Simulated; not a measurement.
# Ni, a composed functional: a self-consistent calculation at fixed positions

Program: an electronic-structure code (development build), plane waves with its own PAW datasets. The system is an isolated atom, molecule or cluster in a periodic box.

## Input

Lengths are in Å, energies in eV and positions fractional. Keys for the starting density, mixing and convergence are left out.

```yaml
crystal:
  lattice:
    - [9.329945, 0.0, 0.0]
    - [0.0, 9.991406, 0.0]
    - [0.0, 0.0, 10.462595]
  atoms:
    - { symbol: Ni, position: [0.312469, 0.896196, 0.24635] }
kpoints:
  mp_grid: { grid: [1, 1, 1], shift: [0.0, 0.0, 0.0] }
magnetization:
  spin_polarized: false
scf:
  occupations: { method: gaussian, width: 0.1765 }
  lower_state_search: "off"
hamiltonian:
  pseudopotentials: { kind: paw }
  xc:
    exchange: { pbe: { weight: 1.0, kappa: 0.564, mu: 0.1871 } }
    correlation: pbe
basis:
  ecutwfc: 420
```

## Result

- Free energy: -5817.9887 eV per cell, -5817.9887 eV per atom (its zero depends on the PAW datasets)
- Energy extrapolated to zero smearing: -5817.8291 eV per cell
- Valence electrons: 18
- k-points at the start of the run: 1
- Spin: not polarised

Electrons near each atom are the smooth valence density's integral over a sphere (radii in Å: Ni 1.38). The spheres may overlap, only waves up to 11 Å⁻¹ are summed, and the values aren't ionic charges.

| Atom | Electrons |
|---|---|
| Ni 1 | 16.83 |

Long-wave Fourier components of the smooth valence density, as its integral over the cell times exp(-iG·r), in electrons:

| h k l | d, Å | Re | Im |
|---|---|---|---|
| 0 0 1 | 10.463 | 0.40 | -17.5 |
| 0 1 0 | 9.991 | 13.8 | 10.6 |
| 1 0 0 | 9.330 | -6.63 | -16.0 |
| 0 1 1 | 7.226 | 10.6 | -13.2 |
| 0 1 -1 | 7.226 | -9.98 | 13.7 |
| 1 0 1 | 6.963 | -15.7 | 6.10 |
| 1 0 -1 | 6.963 | 15.4 | -6.81 |
| 1 1 0 | 6.819 | 4.32 | -16.3 |
| 1 -1 0 | 6.819 | -14.6 | -8.46 |
| 1 1 1 | 5.713 | -15.8 | -4.58 |
| 1 1 -1 | 5.713 | 16.0 | 3.85 |
| 1 -1 1 | 5.713 | -8.57 | 14.0 |
| 1 -1 -1 | 5.713 | 7.91 | -14.4 |
| 0 0 2 | 5.231 | -16.1 | -0.74 |

This state isn't known to be the ground state.
